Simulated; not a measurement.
# Cd2Tl4Hf2Se8, PBE: a self-consistent calculation at fixed positions

Program: an electronic-structure code (development build), plane waves with its own PAW datasets. The cell is a known structure type with other elements put in, at an estimated volume. It was generated, and needn't be a real material.

## Input

Lengths are in Å, energies in eV and positions fractional. Keys for the starting density, mixing and convergence are left out.

```yaml
crystal:
  lattice:
    - [0.0, 8.301558, 0.0]
    - [7.813576, -4.150779, 0.0]
    - [2.238246, 0.0, -6.456029]
  atoms:
    - { symbol: Cd, position: [0.62245, 0.0, 0.75] }
    - { symbol: Cd, position: [0.37755, 0.0, 0.25] }
    - { symbol: Tl, position: [0.62211, 0.4962, 0.77141] }
    - { symbol: Tl, position: [0.12591, 0.5038, 0.72859] }
    - { symbol: Tl, position: [0.37789, 0.5038, 0.22859] }
    - { symbol: Tl, position: [0.87409, 0.4962, 0.27141] }
    - { symbol: Hf, position: [0.12311, 0.0, 0.75] }
    - { symbol: Hf, position: [0.87689, 0.0, 0.25] }
    - { symbol: Se, position: [0.20173, 0.19744, 0.99644] }
    - { symbol: Se, position: [0.00429, 0.80256, 0.50356] }
    - { symbol: Se, position: [0.79827, 0.80256, 0.00356] }
    - { symbol: Se, position: [0.99571, 0.19744, 0.49644] }
    - { symbol: Se, position: [0.45103, 0.21746, 0.5331] }
    - { symbol: Se, position: [0.23357, 0.78254, 0.9669] }
    - { symbol: Se, position: [0.54897, 0.78254, 0.4669] }
    - { symbol: Se, position: [0.76643, 0.21746, 0.0331] }
kpoints:
  mp_grid: { grid: [3, 3, 3], shift: [0.0, 0.0, 0.5] }
magnetization:
  spin_polarized: false
scf:
  occupations: { method: fermi_dirac }
  lower_state_search: "off"
hamiltonian:
  pseudopotentials: { kind: paw }
  xc: pbe
basis:
  ecutwfc: 420
```

## Result

- Free energy: -137492.5661 eV per cell, -8593.2854 eV per atom (its zero depends on the PAW datasets)
- Energy extrapolated to zero smearing: -137492.5509 eV per cell
- Valence electrons: 272
- k-points at the start of the run: 10
- Spin: not polarised

Electrons near each atom are the smooth valence density's integral over a sphere (radii in Å: Cd 1.40, Tl 1.40, Hf 1.40, Se 1.40). The spheres may overlap, only waves up to 11 Å⁻¹ are summed, and the values aren't ionic charges.

| Atom | Electrons |
|---|---|
| Cd 1 | 18.48 |
| Cd 2 | 18.48 |
| Tl 3 | 11.20 |
| Tl 4 | 11.20 |
| Tl 5 | 11.20 |
| Tl 6 | 11.20 |
| Hf 7 | 23.99 |
| Hf 8 | 23.99 |
| Se 9 | 15.14 |
| Se 10 | 15.14 |
| Se 11 | 15.14 |
| Se 12 | 15.14 |
| Se 13 | 15.05 |
| Se 14 | 15.05 |
| Se 15 | 15.05 |
| Se 16 | 15.05 |

Long-wave Fourier components of the smooth valence density, as its integral over the cell times exp(-iG·r), in electrons:

| h k l | d, Å | Re | Im |
|---|---|---|---|
| 0 1 0 | 7.383 | 70.3 | 0.00 |
| 1 0 0 | 7.236 | 20.6 | 0.00 |
| 1 -1 0 | 7.236 | 20.6 | 0.00 |
| 1 0 1 | 5.255 | 20.9 | 0.00 |
| 1 -1 -1 | 5.255 | -20.9 | 0.00 |
| 1 0 -1 | 4.474 | -9.54 | 0.00 |
| 1 -1 1 | 4.474 | 9.54 | 0.00 |
| 1 1 0 | 4.234 | 8.75 | 0.00 |
| 1 -2 0 | 4.234 | 8.75 | 0.00 |
| 2 -1 0 | 4.151 | -5.02 | 0.00 |
| 1 1 1 | 4.111 | 12.4 | 0.00 |
| 1 -2 -1 | 4.111 | -12.4 | 0.00 |
| 0 2 0 | 3.691 | 18.5 | 0.00 |
| 2 0 0 | 3.618 | 2.64 | 0.00 |

This state isn't known to be the ground state.
